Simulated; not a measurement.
# AsKI3, a composed functional: a self-consistent calculation at fixed positions

Program: an electronic-structure code (development build), plane waves with its own PAW datasets. The cell is a known structure type with other elements put in, at an estimated volume. It was generated, and needn't be a real material.

## Input

Lengths are in Å, energies in eV and positions fractional. Keys for the starting density, mixing and convergence are left out.

```yaml
crystal:
  lattice:
    - [5.932995, 0.0, 0.0]
    - [0.0, 5.932995, 0.0]
    - [0.0, 0.0, 5.932995]
  atoms:
    - { symbol: As, position: [0.0, 0.0, 0.0] }
    - { symbol: K, position: [0.5, 0.5, 0.5] }
    - { symbol: I, position: [0.5, 0.0, 0.0] }
    - { symbol: I, position: [0.0, 0.5, 0.0] }
    - { symbol: I, position: [0.0, 0.0, 0.5] }
kpoints:
  mp_grid: { grid: [3, 3, 3], shift: [0.5, 0.5, 0.5] }
magnetization:
  spin_polarized: false
scf:
  occupations: { method: methfessel_paxton, width: 0.089 }
  lower_state_search: "off"
hamiltonian:
  pseudopotentials: { kind: paw }
  xc: { exchange: r2scan, correlation: pbesol }
basis:
  ecutwfc: 500
```

## Result

- Free energy: -29032.3134 eV per cell, -5806.4627 eV per atom (its zero depends on the PAW datasets)
- Energy extrapolated to zero smearing: -29032.3133 eV per cell
- Valence electrons: 75
- k-points at the start of the run: 4
- Spin: not polarised

Electrons near each atom are the smooth valence density's integral over a sphere (radii in Å: As 1.40, K 1.40, I 1.40). The spheres may overlap, only waves up to 11 Å⁻¹ are summed, and the values aren't ionic charges.

| Atom | Electrons |
|---|---|
| As 1 | 13.62 |
| K 2 | 7.75 |
| I 3 | 15.05 |
| I 4 | 15.05 |
| I 5 | 15.05 |

Long-wave Fourier components of the smooth valence density, as its integral over the cell times exp(-iG·r), in electrons:

| h k l | d, Å | Re | Im |
|---|---|---|---|
| 0 0 1 | 5.933 | 20.5 | 0.00 |
| 0 1 0 | 5.933 | 20.5 | 0.00 |
| 1 0 0 | 5.933 | 20.5 | 0.00 |
| 0 1 1 | 4.195 | 5.28 | 0.00 |
| 0 1 -1 | 4.195 | 5.28 | 0.00 |
| 1 0 1 | 4.195 | 5.28 | 0.00 |
| 1 0 -1 | 4.195 | 5.28 | 0.00 |
| 1 1 0 | 4.195 | 5.28 | 0.00 |
| 1 -1 0 | 4.195 | 5.28 | 0.00 |
| 1 1 1 | 3.425 | -28.5 | 0.00 |
| 1 1 -1 | 3.425 | -28.5 | 0.00 |
| 1 -1 1 | 3.425 | -28.5 | 0.00 |
| 1 -1 -1 | 3.425 | -28.5 | 0.00 |
| 0 0 2 | 2.966 | 44.8 | 0.00 |

This state isn't known to be the ground state.
